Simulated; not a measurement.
# NY3In, PBE: a self-consistent calculation at fixed positions

Program: an electronic-structure code (development build), plane waves with its own PAW datasets. The cell is a known structure type with other elements put in, then strained and with its atoms displaced. It was generated, and needn't be a real material.

## Input

Lengths are in Å, energies in eV and positions fractional. Keys for the starting density, mixing and convergence are left out.

```yaml
crystal:
  lattice:
    - [5.039698, 0.030514, 0.056374]
    - [0.030514, 4.671444, -0.073598]
    - [0.056374, -0.073598, 4.701451]
  atoms:
    - { symbol: "N", position: [0.478131, 0.49782, 0.476791] }
    - { symbol: "Y", position: [0.484333, 0.449016, 0.004539] }
    - { symbol: "Y", position: [0.996988, 0.521238, 0.507476] }
    - { symbol: "Y", position: [0.43505, 0.995388, 0.488753] }
    - { symbol: In, position: [0.09154, 0.992314, 0.074842] }
kpoints:
  mp_grid: { grid: [4, 4, 4], shift: [0.5, 0.0, 0.5] }
magnetization:
  spin_polarized: false
scf:
  occupations: { method: fermi_dirac }
  lower_state_search: "off"
hamiltonian:
  pseudopotentials: { kind: paw }
  xc: pbe
basis:
  ecutwfc: 420
```

## Result

- Free energy: -17531.1117 eV per cell, -3506.2223 eV per atom (its zero depends on the PAW datasets)
- Energy extrapolated to zero smearing: -17531.0697 eV per cell
- Valence electrons: 51
- k-points at the start of the run: 32
- Spin: not polarised

Electrons near each atom are the smooth valence density's integral over a sphere (radii in Å: N 1.02, Y 1.40, In 1.40). The spheres may overlap, only waves up to 11 Å⁻¹ are summed, and the values aren't ionic charges.

| Atom | Electrons |
|---|---|
| N 1 | 4.88 |
| Y 2 | 9.07 |
| Y 3 | 8.94 |
| Y 4 | 9.17 |
| In 5 | 11.74 |

Long-wave Fourier components of the smooth valence density, as its integral over the cell times exp(-iG·r), in electrons:

| h k l | d, Å | Re | Im |
|---|---|---|---|
| 1 0 0 | 5.038 | -2.97 | -10.3 |
| 0 0 1 | 4.699 | -2.93 | -5.73 |
| 0 1 0 | 4.669 | -1.39 | -0.75 |
| 1 0 1 | 3.477 | 1.18 | -3.74 |
| 1 1 0 | 3.447 | 5.15 | -3.10 |
| 1 -1 0 | 3.403 | 5.03 | -8.86 |
| 1 0 -1 | 3.397 | 5.98 | -0.07 |
| 0 1 -1 | 3.366 | 5.36 | 1.34 |
| 0 1 1 | 3.261 | 5.48 | -5.95 |
| 1 -1 1 | 2.808 | 13.9 | -5.74 |
| 1 1 -1 | 2.789 | 17.3 | 3.08 |
| 1 1 1 | 2.770 | 13.9 | -3.43 |
| 1 -1 -1 | 2.706 | 17.1 | 0.49 |
| 2 0 0 | 2.519 | 16.7 | -0.89 |

This state isn't known to be the ground state.
